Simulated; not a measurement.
# Gd2Zn4, r2SCAN: a self-consistent calculation at fixed positions

Program: an electronic-structure code (development build), plane waves with its own PAW datasets. The cell is a known structure type with other elements put in, at an estimated volume. It was generated, and needn't be a real material.

## Input

Lengths are in Å, energies in eV and positions fractional. Keys for the starting density, mixing and convergence are left out.

```yaml
crystal:
  lattice:
    - [0.0, 3.767678, 3.767678]
    - [3.767678, 0.0, 3.767678]
    - [3.767678, 3.767678, 0.0]
  atoms:
    - { symbol: Gd, position: [0.0, 0.0, 0.0] }
    - { symbol: Gd, position: [0.25, 0.25, 0.25] }
    - { symbol: Zn, position: [0.625, 0.625, 0.625] }
    - { symbol: Zn, position: [0.125, 0.625, 0.625] }
    - { symbol: Zn, position: [0.625, 0.625, 0.125] }
    - { symbol: Zn, position: [0.625, 0.125, 0.625] }
kpoints:
  mp_grid: { grid: [4, 4, 4], shift: [0.0, 0.0, 0.0] }
magnetization:
  spin_polarized: false
scf:
  occupations: { method: fermi_dirac }
  lower_state_search: standard
hamiltonian:
  pseudopotentials: { kind: paw }
  xc: r2scan
basis:
  ecutwfc: 500
```

## Result

- Free energy: -31981.2238 eV per cell, -5330.2040 eV per atom (its zero depends on the PAW datasets)
- Energy extrapolated to zero smearing: -31981.0949 eV per cell
- Valence electrons: 84
- k-points at the start of the run: 36 (the crystal's symmetry wasn't imposed)
- Spin: not polarised

Electrons near each atom are the smooth valence density's integral over a sphere (radii in Å: Gd 1.40, Zn 1.40). The spheres may overlap, only waves up to 11 Å⁻¹ are summed, and the values aren't ionic charges.

| Atom | Electrons |
|---|---|
| Gd 1 | 16.10 |
| Gd 2 | 16.10 |
| Zn 3 | 11.48 |
| Zn 4 | 11.48 |
| Zn 5 | 11.48 |
| Zn 6 | 11.48 |

Long-wave Fourier components of the smooth valence density, as its integral over the cell times exp(-iG·r), in electrons:

| h k l | d, Å | Re | Im |
|---|---|---|---|
| 0 1 0 | 4.351 | -0.62 | 0.62 |
| 1 0 0 | 4.351 | -0.62 | 0.62 |
| 0 0 1 | 4.351 | -0.62 | 0.62 |
| 1 1 1 | 4.351 | -0.62 | -0.62 |
| 1 -1 0 | 2.664 | 18.8 | 0.00 |
| 0 1 -1 | 2.664 | 18.8 | 0.00 |
| 1 0 -1 | 2.664 | 18.8 | 0.00 |
| 1 2 1 | 2.664 | 18.8 | 0.00 |
| 2 1 1 | 2.664 | 18.8 | 0.00 |
| 1 1 2 | 2.664 | 18.8 | 0.00 |
| 0 2 1 | 2.272 | 17.9 | 17.9 |
| 1 1 -1 | 2.272 | 17.9 | -17.9 |
| 1 2 0 | 2.272 | 17.9 | 17.9 |
| 1 -1 1 | 2.272 | 17.9 | -17.9 |

This state isn't known to be the ground state.
